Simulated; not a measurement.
# Se4Na4K4, PBE: a self-consistent calculation at fixed positions

Program: an electronic-structure code (development build), plane waves with its own PAW datasets. The cell is disordered. It was generated, and needn't be a real material.

## Input

Lengths are in Å, energies in eV and positions fractional. Keys for the starting density, mixing and convergence are left out.

```yaml
crystal:
  lattice:
    - [6.915745, -0.143768, 0.571463]
    - [0.645572, 7.221851, 0.206026]
    - [1.400601, -1.409227, 7.640973]
  atoms:
    - { symbol: Se, position: [0.189469, 0.781402, 0.156383] }
    - { symbol: Se, position: [0.217283, 0.066335, 0.618408] }
    - { symbol: Se, position: [0.23608, 0.093444, 0.027113] }
    - { symbol: Se, position: [0.592936, 0.153865, 0.058358] }
    - { symbol: Na, position: [0.209802, 0.416758, 0.852691] }
    - { symbol: Na, position: [0.719346, 0.440183, 0.839184] }
    - { symbol: Na, position: [0.458845, 0.747979, 0.713887] }
    - { symbol: Na, position: [0.891621, 0.93182, 0.485974] }
    - { symbol: K, position: [0.949029, 0.840724, 0.881268] }
    - { symbol: K, position: [0.102926, 0.429116, 0.342076] }
    - { symbol: K, position: [0.568128, 0.293163, 0.457086] }
    - { symbol: K, position: [0.588512, 0.719006, 0.261832] }
kpoints:
  mp_grid: { grid: [3, 3, 3], shift: [0.0, 0.0, 0.5] }
magnetization:
  spin_polarized: false
scf:
  occupations: { method: fermi_dirac }
  lower_state_search: "off"
hamiltonian:
  pseudopotentials: { kind: paw }
  xc: pbe
basis:
  ecutwfc: 420
```

## Result

- Free energy: -33977.3577 eV per cell, -2831.4465 eV per atom (its zero depends on the PAW datasets)
- Energy extrapolated to zero smearing: -33977.2532 eV per cell
- Valence electrons: 136
- k-points at the start of the run: 14
- Spin: not polarised

Electrons near each atom are the smooth valence density's integral over a sphere (radii in Å: Se 1.40, Na 1.40, K 1.40). The spheres may overlap, only waves up to 11 Å⁻¹ are summed, and the values aren't ionic charges.

| Atom | Electrons |
|---|---|
| Se 1 | 14.95 |
| Se 2 | 14.93 |
| Se 3 | 14.90 |
| Se 4 | 14.90 |
| Na 5 | 8.28 |
| Na 6 | 8.26 |
| Na 7 | 8.28 |
| Na 8 | 8.25 |
| K 9 | 7.92 |
| K 10 | 7.86 |
| K 11 | 7.89 |
| K 12 | 7.84 |

Long-wave Fourier components of the smooth valence density, as the integral over the cell of the density times exp(-iG·r), in electrons:

| h k l | d, Å | Re | Im |
|---|---|---|---|
| 0 0 1 | 7.527 | 18.6 | -0.23 |
| 0 1 0 | 7.144 | 23.6 | -4.04 |
| 1 0 0 | 6.661 | -3.62 | -26.7 |
| 1 0 1 | 5.841 | -4.20 | -6.08 |
| 0 1 -1 | 5.648 | -2.37 | -2.55 |
| 1 1 0 | 5.164 | 5.05 | -4.04 |
| 0 1 1 | 4.814 | 10.2 | -4.67 |
| 1 -1 0 | 4.625 | 4.34 | -24.9 |
| 1 -1 1 | 4.582 | -13.8 | 3.58 |
| 1 1 1 | 4.464 | 13.6 | 3.50 |
| 1 0 -1 | 4.425 | -4.58 | -8.30 |
| 1 1 -1 | 4.078 | -15.3 | 9.31 |
| 0 0 2 | 3.763 | 9.78 | -9.54 |
| 1 0 2 | 3.743 | -21.2 | 13.2 |

This state isn't known to be the ground state.
